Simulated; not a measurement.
# Hg4Pd3Pt, r2SCAN: a self-consistent calculation at fixed positions

Program: an electronic-structure code (development build), plane waves with its own PAW datasets. The cell is a crystal's, with a point defect. It was generated, and needn't be a real material.

## Input

Lengths are in Å, energies in eV and positions fractional. Keys for the starting density, mixing and convergence are left out.

```yaml
crystal:
  lattice:
    - [4.361801, 0.034657, 0.06609]
    - [0.092007, 4.170175, 3.463795]
    - [0.022693, -4.261596, 3.569148]
  atoms:
    - { symbol: Hg, position: [0.979963, 0.019813, 0.00892] }
    - { symbol: Hg, position: [0.952511, 0.43299, 0.502575] }
    - { symbol: Pd, position: [0.01484, 0.513842, 0.998118] }
    - { symbol: Pt, position: [0.035795, 0.025828, 0.51703] }
    - { symbol: Pd, position: [0.495354, 0.253633, 0.239573] }
    - { symbol: Pd, position: [0.460126, 0.822114, 0.838989] }
    - { symbol: Hg, position: [0.568033, 0.765072, 0.248117] }
    - { symbol: Hg, position: [0.486267, 0.248509, 0.746962] }
kpoints:
  mp_grid: { grid: [4, 4, 4], shift: [0.5, 0.5, 0.5] }
magnetization:
  spin_polarized: false
scf:
  occupations: { method: fermi_dirac }
  lower_state_search: "off"
hamiltonian:
  pseudopotentials: { kind: paw }
  xc: r2scan
basis:
  ecutwfc: 500
```

## Result

- Free energy: -88802.2606 eV per cell, -11100.2826 eV per atom (its zero depends on the PAW datasets)
- Energy extrapolated to zero smearing: -88802.2207 eV per cell
- Valence electrons: 152
- k-points at the start of the run: 32
- Spin: not polarised

Electrons near each atom are the smooth valence density's integral over a sphere (radii in Å: Hg 1.40, Pd 1.40, Pt 1.40). The spheres may overlap, only waves up to 11 Å⁻¹ are summed, and the values aren't ionic charges.

| Atom | Electrons |
|---|---|
| Hg 1 | 19.02 |
| Hg 2 | 19.09 |
| Pd 3 | 17.46 |
| Pt 4 | 17.40 |
| Pd 5 | 17.54 |
| Pd 6 | 17.72 |
| Hg 7 | 18.92 |
| Hg 8 | 18.97 |

Long-wave Fourier components of the smooth valence density, as its integral over the cell times exp(-iG·r), in electrons:

| h k l | d, Å | Re | Im |
|---|---|---|---|
| 0 0 1 | 5.468 | 9.61 | -1.22 |
| 0 1 0 | 5.331 | 9.09 | -11.8 |
| 1 0 0 | 4.360 | 0.23 | 3.25 |
| 0 1 -1 | 4.214 | -0.97 | 9.74 |
| 0 1 1 | 3.514 | 9.77 | 17.1 |
| 1 1 0 | 3.434 | -8.81 | -9.37 |
| 1 0 1 | 3.432 | 3.69 | -0.47 |
| 1 0 -1 | 3.386 | -15.3 | -4.39 |
| 1 -1 0 | 3.319 | -3.11 | 0.65 |
| 1 1 -1 | 3.056 | 0.36 | 5.67 |
| 1 -1 1 | 3.005 | 3.27 | -3.36 |
| 1 1 1 | 2.780 | -2.09 | 11.1 |
| 0 0 2 | 2.734 | 5.04 | 4.09 |
| 1 -1 -1 | 2.695 | -6.48 | 15.1 |

This state isn't known to be the ground state.
